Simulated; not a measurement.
# EuIn2As2, a composed functional: a self-consistent calculation at fixed positions

Program: an electronic-structure code (development build), plane waves with its own PAW datasets. The cell is a slab in vacuum. It was generated, and needn't be a real material.

## Input

Lengths are in Å, energies in eV and positions fractional. Keys for the starting density, mixing and convergence are left out.

```yaml
crystal:
  lattice:
    - [4.203823, 0.0, 0.0]
    - [1.795876, 3.589121, 0.0]
    - [0.0, 0.0, 20.243486]
  atoms:
    - { symbol: Eu, position: [0.25063, 0.30174, 0.393622] }
    - { symbol: In, position: [0.560213, 0.59336, 0.227745] }
    - { symbol: In, position: [0.215801, 0.234291, 0.11727] }
    - { symbol: As, position: [0.87921, 0.964581, 0.318117] }
    - { symbol: As, position: [0.847029, 0.88346, 0.059521] }
kpoints:
  mp_grid: { grid: [5, 5, 1], shift: [0.5, 0.0, 0.0] }
magnetization:
  spin_polarized: true
scf:
  occupations: { method: cold, width: 0.0128 }
hamiltonian:
  pseudopotentials: { kind: paw }
  xc: { exchange: r2scan, correlation: pbe }
basis:
  ecutwfc: 500
```

## Result

- Free energy: -29730.3458 eV per cell, -5946.0692 eV per atom (its zero depends on the PAW datasets)
- Energy extrapolated to zero smearing: -29730.3458 eV per cell
- Valence electrons: 73
- k-points at the start of the run: 13
- Spin: collinear
- Total spin moment of the cell: about 7.0 μB

Electrons near each atom are the smooth valence density's integral over a sphere (radii in Å: Eu 1.40, In 1.40, As 1.40). The spheres may overlap, only waves up to 11 Å⁻¹ are summed, and the values aren't ionic charges. The spin moments are the program's own, from other spheres that don't overlap.

| Atom | Electrons | Spin moment, μB |
|---|---|---|
| Eu 1 | 14.86 | 6.77 |
| In 2 | 11.26 | -0.01 |
| In 3 | 11.41 | 0.00 |
| As 4 | 14.19 | -0.08 |
| As 5 | 13.93 | -0.04 |

Long-wave Fourier components of the smooth valence density, as its integral over the cell times exp(-iG·r), in electrons:

| h k l | d, Å | Re | Im |
|---|---|---|---|
| 0 0 1 | 20.244 | 5.91 | -50.6 |
| 0 0 2 | 10.122 | -5.86 | 1.10 |
| 0 0 3 | 6.748 | 14.1 | -20.6 |
| 0 0 4 | 5.061 | -14.5 | -16.1 |
| 0 0 5 | 4.049 | -3.62 | -4.51 |
| 1 0 0 | 3.760 | 8.54 | 0.50 |
| 1 0 1 | 3.696 | 3.82 | 5.26 |
| 1 0 -1 | 3.696 | 1.85 | 11.4 |
| 0 1 0 | 3.589 | 9.48 | -4.35 |
| 0 1 1 | 3.534 | 2.98 | 4.13 |
| 0 1 -1 | 3.534 | 8.03 | 12.8 |
| 1 0 2 | 3.524 | 10.8 | -2.52 |
| 1 0 -2 | 3.524 | 3.50 | -6.92 |
| 1 1 0 | 3.491 | -8.72 | 14.2 |

This state isn't known to be the ground state.
